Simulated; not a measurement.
# Ca2TiSiHg6, a composed functional: a self-consistent calculation at fixed positions

Program: an electronic-structure code (development build), plane waves with its own PAW datasets. The cell is a slab in vacuum. It was generated, and needn't be a real material.

## Input

Lengths are in Å, energies in eV and positions fractional. Keys for the starting density, mixing and convergence are left out.

```yaml
crystal:
  lattice:
    - [6.637325, 0.0, 0.0]
    - [3.331098, 5.693119, 0.0]
    - [0.0, 0.0, 21.40823078]
  atoms:
    - { symbol: Ca, position: [0.247636, 0.280756, 0.40986655] }
    - { symbol: Ca, position: [0.948374, 0.93005, 0.54013412] }
    - { symbol: Ti, position: [0.288206, 0.272476, 0.60295645] }
    - { symbol: Si, position: [0.593534, 0.641222, 0.46077494] }
    - { symbol: Hg, position: [0.441997, 0.456062, 0.54067513] }
    - { symbol: Hg, position: [0.822435, 0.290982, 0.40501155] }
    - { symbol: Hg, position: [0.802913, 0.7689, 0.39704355] }
    - { symbol: Hg, position: [0.499953, 0.916103, 0.52744047] }
    - { symbol: Hg, position: [0.279043, 0.780534, 0.41306971] }
    - { symbol: Hg, position: [0.9669, 0.443714, 0.53419416] }
kpoints:
  mp_grid: { grid: [3, 3, 1], shift: [0.5, 0.0, 0.0] }
magnetization:
  spin_polarized: false
scf:
  occupations: { method: fermi_dirac }
  lower_state_search: "off"
hamiltonian:
  pseudopotentials: { kind: paw }
  xc: { exchange: { rpw86: 0.41, b88: 0.59 }, correlation: vwn5 }
efield:
  axis: 3
  dipole_correction: true
  amplitude: -0.237
basis:
  ecutwfc: 420
```

## Result

- Free energy: -90684.2487 eV per cell, -9068.4249 eV per atom (its zero depends on the PAW datasets)
- Energy extrapolated to zero smearing: -90684.1221 eV per cell
- Valence electrons: 156
- k-points at the start of the run: 5
- Spin: not polarised

Electrons near each atom are the smooth valence density's integral over a sphere (radii in Å: Ca 1.40, Ti 1.40, Si 1.40, Hg 1.40). The spheres may overlap, only waves up to 11 Å⁻¹ are summed, and the values aren't ionic charges.

| Atom | Electrons |
|---|---|
| Ca 1 | 8.44 |
| Ca 2 | 8.37 |
| Ti 3 | 11.13 |
| Si 4 | 4.89 |
| Hg 5 | 18.85 |
| Hg 6 | 18.75 |
| Hg 7 | 18.72 |
| Hg 8 | 19.00 |
| Hg 9 | 18.90 |
| Hg 10 | 18.86 |

Long-wave Fourier components of the smooth valence density, as its integral over the cell times exp(-iG·r), in electrons:

| h k l | d, Å | Re | Im |
|---|---|---|---|
| 0 0 1 | 21.408 | -138 | -17.3 |
| 0 0 2 | 10.704 | 91.9 | 24.0 |
| 0 0 3 | 7.136 | -35.6 | -15.0 |
| 1 1 0 | 5.740 | -13.3 | -9.85 |
| 1 0 0 | 5.729 | -3.47 | -1.30 |
| 0 1 0 | 5.693 | -14.6 | 3.27 |
| 1 1 1 | 5.544 | 3.98 | 0.85 |
| 1 1 -1 | 5.544 | 19.5 | 18.0 |
| 1 0 1 | 5.534 | 16.6 | -6.94 |
| 1 0 -1 | 5.534 | -7.14 | 10.4 |
| 0 1 1 | 5.502 | 25.7 | -6.75 |
| 0 1 -1 | 5.502 | 1.39 | 0.19 |
| 0 0 4 | 5.352 | -11.4 | -7.59 |
| 1 1 2 | 5.058 | 5.00 | 6.58 |

This state isn't known to be the ground state.
